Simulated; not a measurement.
# Pr2Fe2O2As2, r2SCAN +U: a self-consistent calculation at fixed positions

Program: an electronic-structure code (development build), plane waves with its own PAW datasets. The cell matches entry 1521789 of the Crystallography Open Database, at 1.018 times its volume per atom.

## Input

Lengths are in Å, energies in eV and positions fractional. Keys for the starting density, mixing and convergence are left out.

```yaml
crystal:
  lattice:
    - [4.00881363, 0.0, 0.0]
    - [0.0, 4.00881363, 0.0]
    - [0.0, 0.0, 8.64636214]
  atoms:
    - { symbol: Pr, position: [0.25, 0.25, 0.1399], spin: 2.0 }
    - { symbol: Pr, position: [0.75, 0.75, 0.8601], spin: -2.0 }
    - { symbol: Fe, position: [0.75, 0.25, 0.5], spin: 4.0 }
    - { symbol: Fe, position: [0.25, 0.75, 0.5], spin: -4.0 }
    - { symbol: O, position: [0.75, 0.25, 0.0], spin: 0.0 }
    - { symbol: O, position: [0.25, 0.75, 0.0], spin: 0.0 }
    - { symbol: As, position: [0.25, 0.25, 0.6565], spin: 0.0 }
    - { symbol: As, position: [0.75, 0.75, 0.3435], spin: 0.0 }
kpoints:
  mp_grid: { grid: [5, 5, 2], shift: [0.5, 0.5, 0.5] }
magnetization:
  spin_polarized: true
scf:
  occupations: { method: fermi_dirac, width: 0.0228 }
hamiltonian:
  pseudopotentials: { kind: paw }
  xc: r2scan
  hubbard:
    projectors: all-electron-ortho-atomic
    sites:
      - { species: Fe, l: d, u: 4.63, j: 0.47 }
      - { species: Pr, l: f, u: 5.37, j: 0.55 }
basis:
  ecutwfc: 500
```

## Result

- Free energy: -33741.6521 eV per cell, -4217.7065 eV per atom (its zero depends on the PAW datasets)
- Energy extrapolated to zero smearing: -33741.6521 eV per cell
- Valence electrons: 100
- k-points at the start of the run: 9
- Spin: collinear
- Total spin moment of the cell: about 0.0 μB

Electrons near each atom are the smooth valence density's integral over a sphere (radii in Å: Pr 1.40, Fe 1.40, O 0.95, As 1.40). The spheres may overlap, only waves up to 11 Å⁻¹ are summed, and the values aren't ionic charges. The spin moments are the program's own, from other spheres that don't overlap.

| Atom | Electrons | Spin moment, μB |
|---|---|---|
| Pr 1 | 10.42 | 1.91 |
| Pr 2 | 10.42 | -1.91 |
| Fe 3 | 15.60 | 3.20 |
| Fe 4 | 15.60 | -3.20 |
| O 5 | 5.77 | -0.01 |
| O 6 | 5.77 | 0.01 |
| As 7 | 14.49 | 0.01 |
| As 8 | 14.49 | -0.01 |

Long-wave Fourier components of the smooth valence density, as its integral over the cell times exp(-iG·r), in electrons:

| h k l | d, Å | Re | Im |
|---|---|---|---|
| 0 0 1 | 8.646 | -19.8 | 0.00 |
| 0 0 2 | 4.323 | 24.9 | 0.00 |
| 0 1 1 | 3.637 | 8.10 | 0.00 |
| 0 1 -1 | 3.637 | -8.10 | 0.00 |
| 1 0 1 | 3.637 | 8.11 | 0.00 |
| 1 0 -1 | 3.637 | -8.11 | 0.00 |
| 0 1 2 | 2.939 | -29.2 | 0.00 |
| 0 1 -2 | 2.939 | 29.2 | 0.00 |
| 1 0 2 | 2.939 | -29.2 | 0.00 |
| 1 0 -2 | 2.939 | 29.2 | 0.00 |
| 0 0 3 | 2.882 | -3.12 | 0.00 |
| 1 1 0 | 2.835 | 1.08 | 0.00 |
| 1 -1 0 | 2.835 | -1.08 | 0.00 |
| 1 1 1 | 2.694 | -8.57 | 0.00 |

This state isn't known to be the ground state. An open f shell has many self-consistent states, and a run often ends in a higher one.
